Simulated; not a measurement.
# Zr4Ga6, r2SCAN with spin-orbit coupling: a self-consistent calculation at fixed positions

Program: an electronic-structure code (development build), plane waves with its own PAW datasets. The cell is strained, with displaced atoms. It was generated, and needn't be a real material.

## Input

Lengths are in Å, energies in eV and positions fractional. Keys for the starting density, mixing and convergence are left out.

```yaml
crystal:
  lattice:
    - [-4.724388, -0.037557, 2.755734]
    - [4.818203, 0.004555, 2.91691]
    - [0.077575, 6.669397, 2.795032]
  atoms:
    - { symbol: Zr, position: [0.719677, 0.109279, 0.083884] }
    - { symbol: Zr, position: [0.22722, 0.885871, 0.852647] }
    - { symbol: Zr, position: [0.79001, 0.996561, 0.636622] }
    - { symbol: Zr, position: [0.568496, 0.469825, 0.385007] }
    - { symbol: Ga, position: [0.497697, 0.529723, 0.958349] }
    - { symbol: Ga, position: [0.271255, 0.796782, 0.494419] }
    - { symbol: Ga, position: [0.208477, 0.598322, 0.19858] }
    - { symbol: Ga, position: [0.813918, 0.447306, 0.720452] }
    - { symbol: Ga, position: [0.338499, 0.460551, 0.698462] }
    - { symbol: Ga, position: [0.232946, 0.109403, 0.243232] }
kpoints:
  mp_grid: { grid: [4, 4, 3], shift: [0.0, 0.0, 0.0] }
magnetization:
  noncollinear: true
  spin_orbit: true
scf:
  occupations: { method: fermi_dirac, width: 0.126 }
hamiltonian:
  pseudopotentials: { kind: paw_fr }
  xc: r2scan
basis:
  ecutwfc: 500
```

## Result

- Free energy: -39488.7462 eV per cell, -3948.8746 eV per atom (its zero depends on the PAW datasets)
- Energy extrapolated to zero smearing: -39488.6109 eV per cell
- Valence electrons: 126
- k-points at the start of the run: 26
- Spin: spinor wavefunctions, with every site's spin moment under 0.01 μB

Electrons near each atom are the smooth valence density's integral over a sphere (radii in Å: Zr 1.40, Ga 1.40). The spheres may overlap, only waves up to 11 Å⁻¹ are summed, and the values aren't ionic charges.

| Atom | Electrons |
|---|---|
| Zr 1 | 9.98 |
| Zr 2 | 10.06 |
| Zr 3 | 10.09 |
| Zr 4 | 10.12 |
| Ga 5 | 12.60 |
| Ga 6 | 12.52 |
| Ga 7 | 12.39 |
| Ga 8 | 12.55 |
| Ga 9 | 12.77 |
| Ga 10 | 12.45 |

Long-wave Fourier components of the smooth valence density, as its integral over the cell times exp(-iG·r), in electrons:

| h k l | d, Å | Re | Im |
|---|---|---|---|
| 0 0 1 | 6.685 | -1.48 | 6.48 |
| 1 -1 0 | 4.769 | -2.18 | 0.82 |
| 0 1 0 | 4.649 | -15.6 | 4.43 |
| 0 1 1 | 4.631 | -3.87 | -14.6 |
| 1 0 0 | 4.543 | -16.0 | -19.8 |
| 1 0 1 | 4.499 | -18.4 | 2.64 |
| 1 -1 -1 | 3.900 | 4.72 | 2.98 |
| 1 -1 1 | 3.865 | 1.24 | 3.86 |
| 0 0 2 | 3.343 | -14.8 | -9.86 |
| 0 1 -1 | 3.321 | 0.69 | 4.89 |
| 0 1 2 | 3.302 | 1.05 | 9.70 |
| 1 0 -1 | 3.292 | 10.9 | 2.92 |
| 1 0 2 | 3.243 | -6.03 | -0.34 |
| 1 1 1 | 2.835 | 2.15 | 8.18 |

This state isn't known to be the ground state.
